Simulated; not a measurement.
# MnCl2, r2SCAN: a self-consistent calculation at fixed positions

Program: an electronic-structure code (development build), plane waves with its own PAW datasets. The cell is strained, with displaced atoms. It was generated, and needn't be a real material.

## Input

Lengths are in Å, energies in eV and positions fractional. Keys for the starting density, mixing and convergence are left out.

```yaml
crystal:
  lattice:
    - [3.675358, 0.015807, 0.065304]
    - [-1.82399, 3.229384, -0.011312]
    - [0.094045, -2.119257, 5.552641]
  atoms:
    - { symbol: Mn, position: [0.875613, 0.000119, 0.045747] }
    - { symbol: Cl, position: [0.323972, 0.458716, 0.75859] }
    - { symbol: Cl, position: [0.742457, 0.469888, 0.251495] }
kpoints:
  mp_grid: { grid: [6, 6, 3], shift: [0.0, 0.0, 0.0] }
magnetization:
  spin_polarized: false
scf:
  occupations: { method: fermi_dirac }
  lower_state_search: "off"
hamiltonian:
  pseudopotentials: { kind: paw }
  xc: r2scan
basis:
  ecutwfc: 500
```

## Result

- Free energy: -6071.4455 eV per cell, -2023.8152 eV per atom (its zero depends on the PAW datasets)
- Energy extrapolated to zero smearing: -6071.3634 eV per cell
- Valence electrons: 29
- k-points at the start of the run: 56
- Spin: not polarised

Electrons near each atom are the smooth valence density's integral over a sphere (radii in Å: Mn 1.40, Cl 1.28). The spheres may overlap, only waves up to 11 Å⁻¹ are summed, and the values aren't ionic charges.

| Atom | Electrons |
|---|---|
| Mn 1 | 14.49 |
| Cl 2 | 6.22 |
| Cl 3 | 6.37 |

Long-wave Fourier components of the smooth valence density, as the integral over the cell of the density times exp(-iG·r), in electrons:

| h k l | d, Å | Re | Im |
|---|---|---|---|
| 0 0 1 | 5.564 | 12.8 | -3.66 |
| 1 0 0 | 3.171 | 5.62 | 7.95 |
| 0 1 -1 | 3.170 | 9.83 | 2.93 |
| 1 -1 0 | 3.113 | 9.30 | 6.63 |
| 0 1 0 | 3.032 | 3.54 | -1.60 |
| 1 -1 1 | 3.000 | 3.19 | 7.99 |
| 1 0 -1 | 2.955 | -1.71 | 10.3 |
| 0 0 2 | 2.782 | 2.12 | -5.06 |
| 1 0 1 | 2.591 | 13.3 | 3.22 |
| 0 1 -2 | 2.541 | 12.8 | 6.54 |
| 1 -1 -1 | 2.501 | 8.93 | 6.18 |
| 0 1 1 | 2.340 | 8.38 | -2.53 |
| 1 -1 2 | 2.333 | 7.22 | 2.62 |
| 1 0 -2 | 2.269 | 2.47 | 8.25 |

This state isn't known to be the ground state. Spin polarisation was switched off, and a magnetic state may lie much lower.
